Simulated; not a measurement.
# Cs2SbAuCl6, r2SCAN with spin-orbit coupling: a self-consistent calculation at fixed positions

Program: an electronic-structure code (development build), plane waves with its own PAW datasets. The cell is a known structure type with other elements put in, then strained and with its atoms displaced. It was generated, and needn't be a real material.

## Input

Lengths are in Å, energies in eV and positions fractional. Keys for the starting density, mixing and convergence are left out.

```yaml
crystal:
  lattice:
    - [-0.006957, 5.251783, 5.287554]
    - [5.493138, 0.040034, 5.240563]
    - [5.498477, 5.210131, 0.034695]
  atoms:
    - { symbol: Cs, position: [0.243126, 0.20398, 0.290476] }
    - { symbol: Cs, position: [0.702117, 0.750413, 0.762817] }
    - { symbol: Sb, position: [0.044402, 0.962552, 0.011758] }
    - { symbol: Au, position: [0.554732, 0.433617, 0.539324] }
    - { symbol: Cl, position: [0.761135, 0.255722, 0.23736] }
    - { symbol: Cl, position: [0.229621, 0.715679, 0.269234] }
    - { symbol: Cl, position: [0.236977, 0.708933, 0.824294] }
    - { symbol: Cl, position: [0.768875, 0.210461, 0.749379] }
    - { symbol: Cl, position: [0.239467, 0.253088, 0.73425] }
    - { symbol: Cl, position: [0.77287, 0.768274, 0.264697] }
kpoints:
  mp_grid: { grid: [3, 3, 3], shift: [0.0, 0.0, 0.5] }
magnetization:
  noncollinear: true
  spin_orbit: true
scf:
  occupations: { method: fermi_dirac, width: 0.1274 }
hamiltonian:
  pseudopotentials: { kind: paw_fr }
  xc: r2scan
basis:
  ecutwfc: 500
```

## Result

- Free energy: -37484.5597 eV per cell, -3748.4560 eV per atom (its zero depends on the PAW datasets)
- Energy extrapolated to zero smearing: -37484.5559 eV per cell
- Valence electrons: 94
- k-points at the start of the run: 14
- Spin: spinor wavefunctions, with every site's spin moment under 0.01 μB

Electrons near each atom are the smooth valence density's integral over a sphere (radii in Å: Cs 1.40, Sb 1.40, Au 1.40, Cl 1.28). The spheres may overlap, only waves up to 11 Å⁻¹ are summed, and the values aren't ionic charges.

| Atom | Electrons |
|---|---|
| Cs 1 | 6.67 |
| Cs 2 | 6.68 |
| Sb 3 | 13.05 |
| Au 4 | 17.83 |
| Cl 5 | 6.21 |
| Cl 6 | 6.29 |
| Cl 7 | 6.26 |
| Cl 8 | 6.38 |
| Cl 9 | 6.25 |
| Cl 10 | 6.26 |

Long-wave Fourier components of the smooth valence density, as its integral over the cell times exp(-iG·r), in electrons:

| h k l | d, Å | Re | Im |
|---|---|---|---|
| 1 0 0 | 6.175 | -1.57 | 2.01 |
| 1 1 1 | 6.164 | 1.12 | 1.29 |
| 0 0 1 | 6.107 | -3.41 | 2.76 |
| 0 1 0 | 6.099 | -2.06 | -3.92 |
| 0 1 1 | 5.499 | 27.0 | 7.19 |
| 1 1 0 | 5.246 | 27.3 | 2.01 |
| 1 0 1 | 5.210 | 23.6 | -14.9 |
| 1 0 -1 | 3.800 | 23.4 | -1.27 |
| 1 2 1 | 3.792 | 22.5 | 11.8 |
| 1 -1 0 | 3.783 | 18.5 | -11.1 |
| 1 1 2 | 3.782 | 22.4 | -7.45 |
| 2 1 1 | 3.726 | 21.1 | -9.20 |
| 0 1 -1 | 3.668 | 18.3 | 14.4 |
| 1 -1 -1 | 3.292 | -1.53 | 2.05 |

This state isn't known to be the ground state.
